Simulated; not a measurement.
# C16Se16, r2SCAN: a self-consistent calculation at fixed positions

Program: an electronic-structure code (development build), plane waves with its own PAW datasets. The cell is a slab in vacuum. It was generated, and needn't be a real material.

## Input

Lengths are in Å, energies in eV and positions fractional. Keys for the starting density, mixing and convergence are left out.

```yaml
crystal:
  lattice:
    - [6.748987, 0.0, 0.0]
    - [1.077457, -8.345692, 0.0]
    - [0.0, 0.0, 17.020995]
  atoms:
    - { symbol: C, position: [0.463212, 0.359607, 0.228916] }
    - { symbol: C, position: [0.543013, 0.81359, 0.511242] }
    - { symbol: C, position: [0.024125, 0.541976, 0.09763] }
    - { symbol: C, position: [0.119218, 0.99379, 0.390261] }
    - { symbol: C, position: [0.628375, 0.102662, 0.06561] }
    - { symbol: C, position: [0.70336, 0.552253, 0.352449] }
    - { symbol: C, position: [0.042126, 0.901553, 0.196088] }
    - { symbol: C, position: [0.127073, 0.353982, 0.485478] }
    - { symbol: C, position: [0.049197, 0.347665, 0.220218] }
    - { symbol: C, position: [0.136885, 0.784799, 0.513948] }
    - { symbol: C, position: [0.015089, 0.120444, 0.069068] }
    - { symbol: C, position: [0.094886, 0.568136, 0.36009] }
    - { symbol: C, position: [0.440987, 0.549196, 0.097936] }
    - { symbol: C, position: [0.519754, 0.007196, 0.388463] }
    - { symbol: C, position: [0.640995, 0.886237, 0.186206] }
    - { symbol: C, position: [0.721052, 0.346667, 0.483215] }
    - { symbol: Se, position: [0.290532, 0.248828, 0.180374] }
    - { symbol: Se, position: [0.369986, 0.701208, 0.473761] }
    - { symbol: Se, position: [0.018561, 0.556953, 0.197176] }
    - { symbol: Se, position: [0.085136, 0.005704, 0.484626] }
    - { symbol: Se, position: [0.78723, 0.208912, 0.109647] }
    - { symbol: Se, position: [0.855802, 0.662237, 0.407069] }
    - { symbol: Se, position: [0.06391, 0.917287, 0.096217] }
    - { symbol: Se, position: [0.143301, 0.351181, 0.386688] }
    - { symbol: Se, position: [0.419521, 0.569517, 0.205666] }
    - { symbol: Se, position: [0.496147, 0.009742, 0.496055] }
    - { symbol: Se, position: [0.263158, 0.450012, 0.055092] }
    - { symbol: Se, position: [0.341566, 0.900362, 0.355535] }
    - { symbol: Se, position: [0.671578, 0.882634, 0.087203] }
    - { symbol: Se, position: [0.745118, 0.347214, 0.3829] }
    - { symbol: Se, position: [0.824616, 0.999741, 0.232484] }
    - { symbol: Se, position: [0.894436, 0.455128, 0.527374] }
kpoints:
  mp_grid: { grid: [3, 2, 1], shift: [0.5, 0.5, 0.0] }
magnetization:
  spin_polarized: false
scf:
  occupations: { method: gaussian, width: 0.0172 }
  lower_state_search: "off"
hamiltonian:
  pseudopotentials: { kind: paw }
  xc: r2scan
basis:
  ecutwfc: 500
```

## Result

- Free energy: -91607.5790 eV per cell, -2862.7368 eV per atom (its zero depends on the PAW datasets)
- Energy extrapolated to zero smearing: -91607.5790 eV per cell
- Valence electrons: 320
- k-points at the start of the run: 3
- Spin: not polarised

Electrons near each atom are the smooth valence density's integral over a sphere (radii in Å: C 1.06, Se 1.40). The spheres may overlap, only waves up to 11 Å⁻¹ are summed, and the values aren't ionic charges.

| Atom | Electrons |
|---|---|
| C 1 | 3.89 |
| C 2 | 4.25 |
| C 3 | 3.97 |
| C 4 | 4.34 |
| C 5 | 4.01 |
| C 6 | 3.98 |
| C 7 | 4.17 |
| C 8 | 4.02 |
| C 9 | 3.82 |
| C 10 | 3.77 |
| C 11 | 3.99 |
| C 12 | 3.69 |
| C 13 | 3.95 |
| C 14 | 4.02 |
| C 15 | 3.99 |
| C 16 | 4.11 |
| Se 17 | 15.62 |
| Se 18 | 15.91 |
| Se 19 | 15.88 |
| Se 20 | 15.84 |
| Se 21 | 16.00 |
| Se 22 | 15.69 |
| Se 23 | 15.92 |
| Se 24 | 15.80 |
| Se 25 | 15.56 |
| Se 26 | 15.87 |
| Se 27 | 15.74 |
| Se 28 | 16.11 |
| Se 29 | 15.75 |
| Se 30 | 15.85 |
| Se 31 | 15.78 |
| Se 32 | 15.71 |

Long-wave Fourier components of the smooth valence density, as its integral over the cell times exp(-iG·r), in electrons:

| h k l | d, Å | Re | Im |
|---|---|---|---|
| 0 0 1 | 17.021 | -46.5 | -170 |
| 0 0 2 | 8.511 | 51.0 | -27.2 |
| 0 1 0 | 8.346 | -2.72 | 0.66 |
| 0 1 1 | 7.493 | 1.18 | -9.27 |
| 0 1 -1 | 7.493 | 9.61 | -19.7 |
| 1 0 0 | 6.693 | 26.3 | -11.0 |
| 1 0 1 | 6.229 | -6.92 | -10.2 |
| 1 0 -1 | 6.229 | 4.47 | 18.4 |
| 0 1 2 | 5.959 | 4.04 | -1.33 |
| 0 1 -2 | 5.959 | 20.5 | 18.5 |
| 0 0 3 | 5.674 | -77.4 | -78.5 |
| 1 1 0 | 5.582 | -8.76 | -1.32 |
| 1 1 1 | 5.304 | 32.9 | 68.6 |
| 1 1 -1 | 5.304 | -1.28 | 64.8 |

This state isn't known to be the ground state.
